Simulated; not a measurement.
# PbBa2, a composed functional: a self-consistent calculation at fixed positions

Program: an electronic-structure code (development build), plane waves with its own PAW datasets. The cell is a known structure type with other elements put in, then strained and with its atoms displaced. It was generated, and needn't be a real material.

## Input

Lengths are in Å, energies in eV and positions fractional. Keys for the starting density, mixing and convergence are left out.

```yaml
crystal:
  lattice:
    - [0.002378, 4.370615, -0.001911]
    - [4.3763, 0.002378, -0.016396]
    - [2.218509, 2.189896, -7.684852]
  atoms:
    - { symbol: Pb, position: [0.043597, 0.0228, 0.019919] }
    - { symbol: Ba, position: [0.36621, 0.334301, 0.23711] }
    - { symbol: Ba, position: [0.653885, 0.452442, 0.784632] }
kpoints:
  mp_grid: { grid: [4, 4, 3], shift: [0.5, 0.0, 0.5] }
magnetization:
  spin_polarized: false
scf:
  occupations: { method: fermi_dirac }
  lower_state_search: "off"
hamiltonian:
  pseudopotentials: { kind: paw }
  xc: { exchange: { slater: 0.1, rpw86: 0.9 }, correlation: vwn5 }
basis:
  ecutwfc: 420
```

## Result

- Free energy: -24122.5616 eV per cell, -8040.8539 eV per atom (its zero depends on the PAW datasets)
- Energy extrapolated to zero smearing: -24122.5212 eV per cell
- Valence electrons: 34
- k-points at the start of the run: 24
- Spin: not polarised

Electrons near each atom are the smooth valence density's integral over a sphere (radii in Å: Pb 1.40, Ba 1.40). The spheres may overlap, only waves up to 11 Å⁻¹ are summed, and the values aren't ionic charges.

| Atom | Electrons |
|---|---|
| Pb 1 | 12.27 |
| Ba 2 | 7.41 |
| Ba 3 | 7.43 |

Long-wave Fourier components of the smooth valence density, as its integral over the cell times exp(-iG·r), in electrons:

| h k l | d, Å | Re | Im |
|---|---|---|---|
| 0 0 1 | 7.676 | 15.1 | -1.75 |
| 0 1 1 | 4.217 | 5.28 | -5.80 |
| 1 0 1 | 4.205 | -0.10 | -2.66 |
| 1 0 0 | 4.203 | 2.95 | -2.32 |
| 0 1 0 | 4.200 | 2.03 | -7.71 |
| 0 0 2 | 3.838 | -0.31 | -1.03 |
| 0 1 2 | 3.338 | 13.2 | 0.01 |
| 1 0 2 | 3.325 | 10.0 | -4.72 |
| 1 0 -1 | 3.322 | 13.7 | -1.24 |
| 0 1 -1 | 3.313 | 9.62 | 0.99 |
| 1 1 1 | 3.094 | 12.8 | -0.36 |
| 1 -1 0 | 3.091 | 12.4 | -5.19 |
| 1 1 2 | 2.876 | 5.45 | -4.43 |
| 1 -1 -1 | 2.872 | 5.14 | 1.48 |

This state isn't known to be the ground state.
